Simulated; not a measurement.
# Te2Th2O2, a composed functional: a self-consistent calculation at fixed positions

Program: an electronic-structure code (development build), plane waves with its own PAW datasets. The cell is strained, with displaced atoms. It was generated, and needn't be a real material.

## Input

Lengths are in Å, energies in eV and positions fractional. Keys for the starting density, mixing and convergence are left out.

```yaml
crystal:
  lattice:
    - [4.082785, -0.028154, -0.02077]
    - [-0.028154, 4.079234, -0.067965]
    - [-0.038029, -0.124439, 7.424095]
  atoms:
    - { symbol: Te, position: [0.252229, 0.300341, 0.615955] }
    - { symbol: Te, position: [0.725103, 0.762645, 0.351481] }
    - { symbol: Th, position: [0.186736, 0.231881, 0.132318] }
    - { symbol: Th, position: [0.736037, 0.708892, 0.804371] }
    - { symbol: O, position: [0.772161, 0.299518, 0.979569] }
    - { symbol: O, position: [0.192074, 0.773108, 0.990296] }
kpoints:
  mp_grid: { grid: [3, 3, 2], shift: [0, 0, 0] }
magnetization:
  spin_polarized: false
scf:
  occupations: { method: fermi_dirac }
hamiltonian:
  pseudopotentials: { kind: paw }
  xc: { preset: r2scan0, exx: 0.202 }
basis:
  ecutwfc: 500
```

## Result

The hybrid ran on the mesh above. Its free energy and density were then corrected to a 5×5×3 mesh, by adding the change that an r2SCAN run showed between the two meshes.

- Free energy: -41620.4705 eV per cell, -6936.7451 eV per atom (its zero depends on the PAW datasets)
- Valence electrons: 68
- k-points at the start of the run: 10
- Spin: not polarised

Electrons near each atom are the smooth valence density's integral over a sphere (radii in Å: Te 1.40, Th 1.40, O 0.95). The spheres may overlap, only waves up to 11 Å⁻¹ are summed, and the values aren't ionic charges.

| Atom | Electrons |
|---|---|
| Te 1 | 14.39 |
| Te 2 | 14.32 |
| Th 3 | 8.76 |
| Th 4 | 8.63 |
| O 5 | 5.93 |
| O 6 | 5.87 |

Long-wave Fourier components of the smooth valence density, as its integral over the cell times exp(-iG·r), in electrons:

| h k l | d, Å | Re | Im |
|---|---|---|---|
| 0 0 1 | 7.421 | 1.66 | 1.00 |
| 1 0 0 | 4.082 | 2.49 | 0.59 |
| 0 1 0 | 4.077 | -4.48 | 0.60 |
| 0 0 2 | 3.710 | 2.95 | -0.55 |
| 0 1 -1 | 3.625 | -6.24 | 4.52 |
| 1 0 -1 | 3.593 | -2.36 | 0.89 |
| 1 0 1 | 3.561 | 12.0 | -0.04 |
| 0 1 1 | 3.524 | 8.61 | -5.08 |
| 1 -1 0 | 2.905 | 16.3 | 2.32 |
| 1 1 0 | 2.865 | -15.5 | -1.61 |
| 0 1 -2 | 2.791 | 21.0 | -7.66 |
| 1 0 -2 | 2.760 | 25.1 | -3.33 |
| 1 0 2 | 2.731 | -19.5 | -7.66 |
| 1 -1 1 | 2.720 | -14.7 | -6.84 |

This state isn't known to be the ground state.
